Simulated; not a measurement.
# Ce2Ni4, PBE: a self-consistent calculation at fixed positions

Program: an electronic-structure code (development build), plane waves with its own PAW datasets. The cell matches entry 1524647 of the Crystallography Open Database, at 1.037 times its volume per atom.

## Input

Lengths are in Å, energies in eV and positions fractional. Keys for the starting density, mixing and convergence are left out.

```yaml
crystal:
  lattice:
    - [0.0, 3.656901, 3.656901]
    - [3.656901, 0.0, 3.656901]
    - [3.656901, 3.656901, 0.0]
  atoms:
    - { symbol: Ce, position: [0.0, 0.0, 0.0] }
    - { symbol: Ce, position: [0.25, 0.25, 0.25] }
    - { symbol: Ni, position: [0.625, 0.625, 0.625] }
    - { symbol: Ni, position: [0.125, 0.625, 0.625] }
    - { symbol: Ni, position: [0.625, 0.625, 0.125] }
    - { symbol: Ni, position: [0.625, 0.125, 0.625] }
kpoints:
  mp_grid: { grid: [4, 4, 4], shift: [0.0, 0.0, 0.0] }
magnetization:
  spin_polarized: false
scf:
  occupations: { method: fermi_dirac }
  lower_state_search: "off"
hamiltonian:
  pseudopotentials: { kind: paw }
  xc: pbe
basis:
  ecutwfc: 420
```

## Result

- Free energy: -36512.4140 eV per cell, -6085.4023 eV per atom (its zero depends on the PAW datasets)
- Energy extrapolated to zero smearing: -36512.2120 eV per cell
- Valence electrons: 96
- k-points at the start of the run: 8
- Spin: not polarised

Electrons near each atom are the smooth valence density's integral over a sphere (radii in Å: Ce 1.40, Ni 1.38). The spheres may overlap, only waves up to 11 Å⁻¹ are summed, and the values aren't ionic charges.

| Atom | Electrons |
|---|---|
| Ce 1 | 9.55 |
| Ce 2 | 9.55 |
| Ni 3 | 17.69 |
| Ni 4 | 17.69 |
| Ni 5 | 17.69 |
| Ni 6 | 17.69 |

Long-wave Fourier components of the smooth valence density, as its integral over the cell times exp(-iG·r), in electrons:

| h k l | d, Å | Re | Im |
|---|---|---|---|
| 0 0 1 | 4.223 | -14.8 | 14.8 |
| 0 1 0 | 4.223 | -14.8 | 14.8 |
| 1 0 0 | 4.223 | -14.8 | 14.8 |
| 1 1 1 | 4.223 | -14.8 | -14.8 |
| 0 1 -1 | 2.586 | 6.72 | 0.00 |
| 1 0 -1 | 2.586 | 6.72 | 0.00 |
| 1 1 2 | 2.586 | 6.72 | 0.00 |
| 1 2 1 | 2.586 | 6.72 | 0.00 |
| 1 -1 0 | 2.586 | 6.72 | 0.00 |
| 2 1 1 | 2.586 | 6.72 | 0.00 |
| 0 1 2 | 2.205 | 18.1 | 18.1 |
| 0 2 1 | 2.205 | 18.1 | 18.1 |
| 1 0 2 | 2.205 | 18.1 | 18.1 |
| 1 1 -1 | 2.205 | 18.1 | -18.1 |

This state isn't known to be the ground state.
